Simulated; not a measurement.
# RbZn4P3, HSE06: a self-consistent calculation at fixed positions

Program: an electronic-structure code (development build), plane waves with its own PAW datasets. The cell is strained, with displaced atoms. It was generated, and needn't be a real material.

## Input

Lengths are in Å, energies in eV and positions fractional. Keys for the starting density, mixing and convergence are left out.

```yaml
crystal:
  lattice:
    - [4.089666, 0.019701, -0.022378]
    - [0.019701, 4.114503, 0.009704]
    - [-0.055508, 0.024071, 10.184021]
  atoms:
    - { symbol: Rb, position: [0.031558, 0.980518, 0.499584] }
    - { symbol: Zn, position: [0.015423, 0.533391, 0.156612] }
    - { symbol: Zn, position: [0.498438, 0.986241, 0.167077] }
    - { symbol: Zn, position: [0.977051, 0.464388, 0.850309] }
    - { symbol: Zn, position: [0.462514, 0.989448, 0.830793] }
    - { symbol: P, position: [0.511067, 0.537113, 0.290354] }
    - { symbol: P, position: [0.533933, 0.483069, 0.720326] }
    - { symbol: P, position: [0.974064, 0.986933, 0.989135] }
kpoints:
  mp_grid: { grid: [3, 3, 1], shift: [0, 0, 0] }
magnetization:
  spin_polarized: false
scf:
  occupations: { method: methfessel_paxton, width: 0.0103 }
hamiltonian:
  pseudopotentials: { kind: paw }
  xc: hse06
total_charge: 1
basis:
  ecutwfc: 420
```

## Result

The hybrid ran on the mesh above. Its free energy and density were then corrected to a 5×5×2 mesh, by adding the change that a PBE run showed between the two meshes.

- Free energy: -18822.8015 eV per cell, -2352.8502 eV per atom (its zero depends on the PAW datasets)
- Valence electrons: 71
- k-points at the start of the run: 5
- Spin: not polarised

Electrons near each atom are the smooth valence density's integral over a sphere (radii in Å: Rb 1.40, Zn 1.40, P 1.39). The spheres may overlap, only waves up to 11 Å⁻¹ are summed, and the values aren't ionic charges.

| Atom | Electrons |
|---|---|
| Rb 1 | 7.41 |
| Zn 2 | 11.18 |
| Zn 3 | 11.24 |
| Zn 4 | 11.36 |
| Zn 5 | 11.28 |
| P 6 | 4.46 |
| P 7 | 4.52 |
| P 8 | 4.48 |

Long-wave Fourier components of the smooth valence density, as its integral over the cell times exp(-iG·r), in electrons:

| h k l | d, Å | Re | Im |
|---|---|---|---|
| 0 0 1 | 10.184 | 18.8 | 0.15 |
| 0 0 2 | 5.092 | -14.2 | 1.12 |
| 0 1 0 | 4.114 | 3.05 | 2.67 |
| 1 0 0 | 4.089 | 2.63 | -1.72 |
| 0 1 1 | 3.821 | 1.59 | 0.42 |
| 1 0 -1 | 3.809 | 0.51 | 0.46 |
| 0 1 -1 | 3.808 | -7.20 | -0.36 |
| 1 0 1 | 3.780 | -0.37 | 0.58 |
| 0 0 3 | 3.394 | -35.1 | 0.94 |
| 0 1 2 | 3.208 | 10.4 | -0.56 |
| 1 0 -2 | 3.206 | 13.2 | -0.62 |
| 0 1 -2 | 3.193 | 3.57 | -0.06 |
| 1 0 2 | 3.171 | 12.5 | 0.54 |
| 1 1 0 | 2.914 | -22.9 | -4.35 |

This state isn't known to be the ground state.
